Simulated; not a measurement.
# Ga2O6Na4, r2SCAN: a self-consistent calculation at fixed positions

Program: an electronic-structure code (development build), plane waves with its own PAW datasets. The cell is a known structure type with other elements put in, then strained and with its atoms displaced. It was generated, and needn't be a real material.

## Input

Lengths are in Å, energies in eV and positions fractional. Keys for the starting density, mixing and convergence are left out.

```yaml
crystal:
  lattice:
    - [-0.066421, 6.183649, 0.004538]
    - [5.182005, -3.149363, -0.045703]
    - [0.040061, -0.003626, -4.664364]
  atoms:
    - { symbol: Ga, position: [0.160168, 0.996674, 0.443549] }
    - { symbol: Ga, position: [0.833437, 0.999372, 0.939851] }
    - { symbol: O, position: [0.415458, 0.257549, 0.501821] }
    - { symbol: O, position: [0.587129, 0.740814, 0.002591] }
    - { symbol: O, position: [0.160493, 0.743824, 0.500786] }
    - { symbol: O, position: [0.842275, 0.256548, 0.001123] }
    - { symbol: Na, position: [0.508449, 0.335077, 0.999586] }
    - { symbol: Na, position: [0.491719, 0.66753, 0.493068] }
    - { symbol: Na, position: [0.176182, 0.6683, 0.990532] }
    - { symbol: Na, position: [0.829287, 0.339494, 0.502581] }
    - { symbol: O, position: [0.071903, 0.994568, 0.109396] }
    - { symbol: O, position: [0.923644, 0.001076, 0.606378] }
kpoints:
  mp_grid: { grid: [4, 4, 4], shift: [0.0, 0.0, 0.0] }
magnetization:
  spin_polarized: false
scf:
  occupations: { method: cold, width: 0.0377 }
  lower_state_search: "off"
hamiltonian:
  pseudopotentials: { kind: paw }
  xc: r2scan
basis:
  ecutwfc: 500
```

## Result

- Free energy: -16941.9124 eV per cell, -1411.8260 eV per atom (its zero depends on the PAW datasets)
- Energy extrapolated to zero smearing: -16941.9128 eV per cell
- Valence electrons: 98
- k-points at the start of the run: 36
- Spin: not polarised

Electrons near each atom are the smooth valence density's integral over a sphere (radii in Å: Ga 1.40, O 0.95, Na 1.40). The spheres may overlap, only waves up to 11 Å⁻¹ are summed, and the values aren't ionic charges.

| Atom | Electrons |
|---|---|
| Ga 1 | 16.64 |
| Ga 2 | 16.69 |
| O 3 | 5.87 |
| O 4 | 5.92 |
| O 5 | 5.89 |
| O 6 | 5.87 |
| Na 7 | 8.44 |
| Na 8 | 8.45 |
| Na 9 | 8.45 |
| Na 10 | 8.45 |
| O 11 | 5.96 |
| O 12 | 5.98 |

Long-wave Fourier components of the smooth valence density, as its integral over the cell times exp(-iG·r), in electrons:

| h k l | d, Å | Re | Im |
|---|---|---|---|
| 1 -1 0 | 5.352 | 9.27 | 0.02 |
| 1 0 0 | 5.250 | 9.45 | 0.28 |
| 0 1 0 | 5.147 | 16.2 | 0.69 |
| 0 0 1 | 4.664 | -0.17 | 0.38 |
| 1 -1 -1 | 3.534 | 8.50 | 14.2 |
| 1 0 1 | 3.500 | -8.78 | 14.1 |
| 1 -1 1 | 3.499 | -8.36 | 12.8 |
| 0 1 1 | 3.486 | 0.27 | -0.08 |
| 1 0 -1 | 3.474 | 7.81 | 13.2 |
| 0 1 -1 | 3.427 | -0.28 | -0.11 |
| 2 -1 0 | 3.091 | -31.2 | 0.17 |
| 1 -2 0 | 3.029 | 35.0 | 0.10 |
| 1 1 0 | 2.973 | 35.1 | 0.11 |
| 2 -2 0 | 2.676 | 2.89 | -0.02 |

This state isn't known to be the ground state.
